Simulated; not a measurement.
# Ag2Mn2S4, LDA: a self-consistent calculation at fixed positions

Program: an electronic-structure code (development build), plane waves with its own PAW datasets. The cell is a known structure type with other elements put in, at an estimated volume. It was generated, and needn't be a real material.

## Input

Lengths are in Å, energies in eV and positions fractional. Keys for the starting density, mixing and convergence are left out.

```yaml
crystal:
  lattice:
    - [0.0, 5.76021428, 0.0]
    - [5.76021428, 0.0, 0.0]
    - [2.88010714, 2.88010714, -5.188744]
  atoms:
    - { symbol: Ag, position: [0.0, 0.0, 0.0] }
    - { symbol: Ag, position: [0.75, 0.25, 0.5] }
    - { symbol: Mn, position: [0.5, 0.5, 0.0], spin: 0.2, spin_axis: [0.33619, 0.72119, -0.60569] }
    - { symbol: Mn, position: [0.25, 0.75, 0.5], spin: 0.2, spin_axis: [-0.48411, 0.07029, 0.87218] }
    - { symbol: S, position: [0.375, 0.425, 0.75] }
    - { symbol: S, position: [0.575, 0.125, 0.25] }
    - { symbol: S, position: [0.875, 0.825, 0.75] }
    - { symbol: S, position: [0.175, 0.625, 0.25] }
kpoints:
  mp_grid: { grid: [4, 4, 4], shift: [0.0, 0.0, 0.5] }
magnetization:
  noncollinear: true
  spin_orbit: false
scf:
  occupations: { method: cold, width: 0.0402 }
hamiltonian:
  pseudopotentials: { kind: paw }
  xc: lda
basis:
  ecutwfc: 420
```

## Result

- Free energy: -26078.2295 eV per cell, -3259.7787 eV per atom (its zero depends on the PAW datasets)
- Valence electrons: 92
- Spin: spinor wavefunctions
- Total spin moment of the cell: about (-0.1, 0.3, 0.1) μB

Electrons near each atom are the smooth valence density's integral over a sphere (radii in Å: Ag 1.40, Mn 1.40, S 1.32). The spheres may overlap, only waves up to 11 Å⁻¹ are summed, and the values aren't ionic charges. The spin moments are the program's own, under a smooth weight round each atom that overlaps its neighbours', so an atom can show some of a neighbour's spin and they needn't add up to the total.

| Atom | Electrons | Spin moment (x, y, z), μB |
|---|---|---|
| Ag 1 | 17.96 | 0.00, 0.00, 0.00 |
| Ag 2 | 17.96 | 0.00, 0.00, 0.00 |
| Mn 3 | 14.67 | 1.20, 1.11, -2.17 |
| Mn 4 | 14.67 | -1.25, -0.84, 2.26 |
| S 5 | 5.38 | 0.00, 0.00, 0.00 |
| S 6 | 5.38 | 0.00, 0.00, 0.00 |
| S 7 | 5.38 | 0.00, 0.00, 0.00 |
| S 8 | 5.38 | 0.00, 0.00, 0.00 |

Long-wave Fourier components of the smooth valence density, as its integral over the cell times exp(-iG·r), in electrons:

| h k l | d, Å | Re | Im |
|---|---|---|---|
| 0 1 0 | 5.036 | 1.36 | -1.36 |
| 0 1 1 | 5.036 | 1.36 | 1.36 |
| 1 0 0 | 5.036 | 1.36 | 1.36 |
| 1 0 1 | 5.036 | 1.36 | -1.36 |
| 1 1 0 | 3.204 | 47.8 | 10.9 |
| 1 1 2 | 3.204 | 47.8 | -10.9 |
| 1 -1 1 | 3.204 | 47.8 | 10.9 |
| 1 -1 -1 | 3.204 | 47.8 | -10.9 |
| 0 1 2 | 2.966 | 3.37 | -3.37 |
| 0 1 -1 | 2.966 | 3.37 | 3.37 |
| 1 0 2 | 2.966 | 3.37 | 3.37 |
| 1 0 -1 | 2.966 | 3.37 | -3.37 |
| 0 2 1 | 2.880 | 36.0 | 0.00 |
| 2 0 1 | 2.880 | 36.0 | 0.00 |

A later search on this cell and these settings reached a state 1.7 meV per atom lower, so the state above isn't the ground state.
